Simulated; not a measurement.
# Cd2, PBE: a self-consistent calculation at fixed positions

Program: an electronic-structure code (development build), plane waves with its own PAW datasets. The cell is a known structure type with other elements put in, at an estimated volume. It was generated, and needn't be a real material.

## Input

Lengths are in Å, energies in eV and positions fractional. Keys for the starting density, mixing and convergence are left out.

```yaml
crystal:
  lattice:
    - [1.649069, 2.856271, 0.0]
    - [-1.649069, 2.856271, 0.0]
    - [0.0, 0.0, 5.167845]
  atoms:
    - { symbol: Cd, position: [0.33333, 0.33334, 0.25] }
    - { symbol: Cd, position: [0.66666, 0.66667, 0.75] }
kpoints:
  mp_grid: { grid: [6, 6, 4], shift: [0.0, 0.0, 0.0] }
magnetization:
  spin_polarized: false
scf:
  occupations: { method: fermi_dirac }
  lower_state_search: "off"
hamiltonian:
  pseudopotentials: { kind: paw }
  xc: pbe
basis:
  ecutwfc: 420
```

## Result

- Free energy: -16508.7654 eV per cell, -8254.3827 eV per atom (its zero depends on the PAW datasets)
- Energy extrapolated to zero smearing: -16508.7474 eV per cell
- Valence electrons: 40
- k-points at the start of the run: 21
- Spin: not polarised

Electrons near each atom are the smooth valence density's integral over a sphere (radii in Å: Cd 1.40). The spheres may overlap, only waves up to 11 Å⁻¹ are summed, and the values aren't ionic charges.

| Atom | Electrons |
|---|---|
| Cd 1 | 18.64 |
| Cd 2 | 18.64 |

Long-wave Fourier components of the smooth valence density, as its integral over the cell times exp(-iG·r), in electrons:

| h k l | d, Å | Re | Im |
|---|---|---|---|
| 0 1 0 | 2.856 | -13.0 | 0.00 |
| 1 0 0 | 2.856 | -13.0 | 0.00 |
| 1 1 0 | 2.856 | -13.0 | 0.00 |
| 0 0 2 | 2.584 | -24.0 | 0.00 |
| 0 1 1 | 2.500 | -20.2 | 0.00 |
| 0 1 -1 | 2.500 | 20.2 | 0.00 |
| 1 0 1 | 2.500 | -20.2 | 0.00 |
| 1 0 -1 | 2.500 | 20.2 | 0.00 |
| 1 1 1 | 2.500 | 20.2 | 0.00 |
| 1 1 -1 | 2.500 | -20.2 | 0.00 |
| 0 1 2 | 1.916 | 8.77 | 0.00 |
| 0 1 -2 | 1.916 | 8.77 | 0.00 |
| 1 0 2 | 1.916 | 8.77 | 0.00 |
| 1 0 -2 | 1.916 | 8.77 | 0.00 |

This state isn't known to be the ground state.
